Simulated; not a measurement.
# Zn2K2Sb2, a composed functional: a self-consistent calculation at fixed positions

Program: an electronic-structure code (development build), plane waves with its own PAW datasets. The cell is a known structure type with other elements put in, then strained and with its atoms displaced. It was generated, and needn't be a real material.

## Input

Lengths are in Å, energies in eV and positions fractional. Keys for the starting density, mixing and convergence are left out.

```yaml
crystal:
  lattice:
    - [4.689936, 0.019763, 0.000551]
    - [0.019763, 4.736701, 2.2e-05]
    - [0.000929, 3.8e-05, 7.935992]
  atoms:
    - { symbol: Zn, position: [0.808668, 0.282618, 0.498459] }
    - { symbol: Zn, position: [0.339143, 0.718109, 0.540328] }
    - { symbol: K, position: [0.181721, 0.22069, 0.109748] }
    - { symbol: K, position: [0.770532, 0.754628, 0.810511] }
    - { symbol: Sb, position: [0.262847, 0.250539, 0.754141] }
    - { symbol: Sb, position: [0.732615, 0.772785, 0.285479] }
kpoints:
  mp_grid: { grid: [2, 2, 1], shift: [0, 0, 0] }
magnetization:
  spin_polarized: false
scf:
  occupations: { method: fermi_dirac, width: 0.0914 }
hamiltonian:
  pseudopotentials: { kind: paw }
  xc:
    exchange: pbe
    correlation: pbe
    exx: { coeff: 0.192, omega: 0.289 }
basis:
  ecutwfc: 420
```

## Result

The hybrid ran on the mesh above. Its free energy and density were then corrected to a 4×4×3 mesh, by adding the change that a PBE run showed between the two meshes.

- Free energy: -22691.3199 eV per cell, -3781.8867 eV per atom (its zero depends on the PAW datasets)
- Valence electrons: 72
- k-points at the start of the run: 4
- Spin: not polarised

Electrons near each atom are the smooth valence density's integral over a sphere (radii in Å: Zn 1.40, K 1.40, Sb 1.40). The spheres may overlap, only waves up to 11 Å⁻¹ are summed, and the values aren't ionic charges.

| Atom | Electrons |
|---|---|
| Zn 1 | 10.93 |
| Zn 2 | 11.00 |
| K 3 | 7.91 |
| K 4 | 7.90 |
| Sb 5 | 13.19 |
| Sb 6 | 13.08 |

Long-wave Fourier components of the smooth valence density, as the integral over the cell of the density times exp(-iG·r), in electrons:

| h k l | d, Å | Re | Im |
|---|---|---|---|
| 0 0 1 | 7.936 | -15.7 | 5.40 |
| 0 1 0 | 4.737 | -0.99 | -0.02 |
| 1 0 0 | 4.690 | -0.31 | 1.36 |
| 0 1 1 | 4.067 | 13.9 | -7.46 |
| 0 1 -1 | 4.067 | -5.12 | -2.25 |
| 1 0 1 | 4.038 | 18.4 | -7.84 |
| 1 0 -1 | 4.037 | -10.3 | -3.95 |
| 0 0 2 | 3.968 | -6.25 | -0.94 |
| 1 1 0 | 3.347 | -13.5 | -9.19 |
| 1 -1 0 | 3.319 | 14.5 | 10.1 |
| 1 1 1 | 3.084 | -20.8 | 5.19 |
| 1 1 -1 | 3.083 | -15.9 | 5.85 |
| 1 -1 1 | 3.062 | 21.1 | -6.20 |
| 1 -1 -1 | 3.062 | 15.7 | -7.42 |

This state isn't known to be the ground state.
